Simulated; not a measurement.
# Yb4Zn4Sn4, PBE: a self-consistent calculation at fixed positions

Program: an electronic-structure code (development build), plane waves with its own PAW datasets. The cell is a slab in vacuum. It was generated, and needn't be a real material.

## Input

Lengths are in Å, energies in eV and positions fractional. Keys for the starting density, mixing and convergence are left out.

```yaml
crystal:
  lattice:
    - [4.558559, 0.0, 0.0]
    - [2.142206, -3.847162, 0.0]
    - [0.0, 0.0, 22.625916]
  atoms:
    - { symbol: Yb, position: [0.050272, 0.019885, 0.034515] }
    - { symbol: Yb, position: [0.925617, 0.068899, 0.359232] }
    - { symbol: Yb, position: [0.980814, 0.982528, 0.202553] }
    - { symbol: Yb, position: [0.875988, 0.085864, 0.524391] }
    - { symbol: Zn, position: [0.266564, 0.328197, 0.292486] }
    - { symbol: Zn, position: [0.250748, 0.436229, 0.601933] }
    - { symbol: Zn, position: [0.648492, 0.645209, 0.142389] }
    - { symbol: Zn, position: [0.615167, 0.72721, 0.451453] }
    - { symbol: Sn, position: [0.254361, 0.400736, 0.114312] }
    - { symbol: Sn, position: [0.306855, 0.42775, 0.42586] }
    - { symbol: Sn, position: [0.620359, 0.741817, 0.265953] }
    - { symbol: Sn, position: [0.617125, 0.685098, 0.586551] }
kpoints:
  mp_grid: { grid: [5, 5, 1], shift: [0.5, 0.5, 0.0] }
magnetization:
  spin_polarized: false
scf:
  occupations: { method: fermi_dirac }
  lower_state_search: "off"
hamiltonian:
  pseudopotentials: { kind: paw }
  xc: pbe
basis:
  ecutwfc: 420
```

## Result

- Free energy: -92554.4567 eV per cell, -7712.8714 eV per atom (its zero depends on the PAW datasets)
- Energy extrapolated to zero smearing: -92554.2984 eV per cell
- Valence electrons: 200
- k-points at the start of the run: 13
- Spin: not polarised

Electrons near each atom are the smooth valence density's integral over a sphere (radii in Å: Yb 1.40, Zn 1.40, Sn 1.40). The spheres may overlap, only waves up to 11 Å⁻¹ are summed, and the values aren't ionic charges.

| Atom | Electrons |
|---|---|
| Yb 1 | 22.00 |
| Yb 2 | 22.15 |
| Yb 3 | 22.22 |
| Yb 4 | 22.18 |
| Zn 5 | 11.51 |
| Zn 6 | 11.33 |
| Zn 7 | 11.47 |
| Zn 8 | 11.44 |
| Sn 9 | 12.52 |
| Sn 10 | 12.50 |
| Sn 11 | 12.59 |
| Sn 12 | 12.56 |

Long-wave Fourier components of the smooth valence density, as the integral over the cell of the density times exp(-iG·r), in electrons:

| h k l | d, Å | Re | Im |
|---|---|---|---|
| 0 0 1 | 22.626 | -40.2 | -81.8 |
| 0 0 2 | 11.313 | 22.5 | -28.7 |
| 0 0 3 | 7.542 | -9.70 | 6.01 |
| 0 0 4 | 5.657 | -1.27 | -23.7 |
| 0 0 5 | 4.525 | 20.0 | 2.16 |
| 1 0 0 | 3.983 | 34.4 | 7.33 |
| 1 0 1 | 3.922 | 14.9 | -40.2 |
| 1 0 -1 | 3.922 | 10.2 | -0.27 |
| 1 1 0 | 3.860 | 36.3 | -0.42 |
| 0 1 0 | 3.847 | 28.2 | -4.03 |
| 1 1 1 | 3.805 | 0.10 | -26.4 |
| 1 1 -1 | 3.805 | 0.65 | 3.17 |
| 0 1 1 | 3.793 | 6.98 | -16.0 |
| 0 1 -1 | 3.793 | 8.80 | 24.9 |

This state isn't known to be the ground state.
